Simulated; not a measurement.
# SbSm, HSE06: a self-consistent calculation at fixed positions

Program: an electronic-structure code (development build), plane waves with its own PAW datasets. The cell matches entry 1539144 of the Crystallography Open Database, at 1.001 times its volume per atom.

## Input

Lengths are in Å, energies in eV and positions fractional. Keys for the starting density, mixing and convergence are left out.

```yaml
crystal:
  lattice:
    - [0.0, 3.12062266, 3.12062266]
    - [3.12062266, 0.0, 3.12062266]
    - [3.12062266, 3.12062266, 0.0]
  atoms:
    - { symbol: Sb, position: [0.0, 0.0, 0.0] }
    - { symbol: Sm, position: [0.5, 0.5, 0.5], spin: 5.0 }
kpoints:
  mp_grid: { grid: [5, 5, 5], shift: [0, 0, 0] }
magnetization:
  spin_polarized: true
scf:
  occupations: { method: gaussian, width: 0.0173 }
hamiltonian:
  pseudopotentials: { kind: paw }
  xc: hse06
basis:
  ecutwfc: 420
```

## Result

- Free energy: -14737.5180 eV per cell, -7368.7590 eV per atom (its zero depends on the PAW datasets)
- Energy extrapolated to zero smearing: -14737.5179 eV per cell
- Valence electrons: 31
- k-points at the start of the run: 10
- Spin: collinear
- Total spin moment of the cell: about 5.0 μB

Electrons near each atom are the smooth valence density's integral over a sphere (radii in Å: Sb 1.40, Sm 1.40). The spheres may overlap, only waves up to 11 Å⁻¹ are summed, and the values aren't ionic charges. The spin moments are the program's own, from other spheres that don't overlap.

| Atom | Electrons | Spin moment, μB |
|---|---|---|
| Sb 1 | 13.34 | -0.09 |
| Sm 2 | 13.54 | 5.11 |

Long-wave Fourier components of the smooth valence density, as its integral over the cell times exp(-iG·r), in electrons:

| h k l | d, Å | Re | Im |
|---|---|---|---|
| 0 0 1 | 3.603 | 0.28 | 0.00 |
| 0 1 0 | 3.603 | 0.28 | 0.00 |
| 1 0 0 | 3.603 | 0.28 | 0.00 |
| 1 1 1 | 3.603 | 0.28 | 0.00 |
| 0 1 1 | 3.121 | 18.1 | 0.00 |
| 1 0 1 | 3.121 | 18.1 | 0.00 |
| 1 1 0 | 3.121 | 18.1 | 0.00 |
| 0 1 -1 | 2.207 | 12.4 | 0.00 |
| 1 0 -1 | 2.207 | 12.4 | 0.00 |
| 1 1 2 | 2.207 | 12.4 | 0.00 |
| 1 2 1 | 2.207 | 12.4 | 0.00 |
| 1 -1 0 | 2.207 | 12.4 | 0.00 |
| 2 1 1 | 2.207 | 12.4 | 0.00 |
| 0 1 2 | 1.882 | 0.80 | 0.00 |

This state isn't known to be the ground state. A hybrid can settle in a wrong state on a partly filled d or f shell, so these values are doubtful.
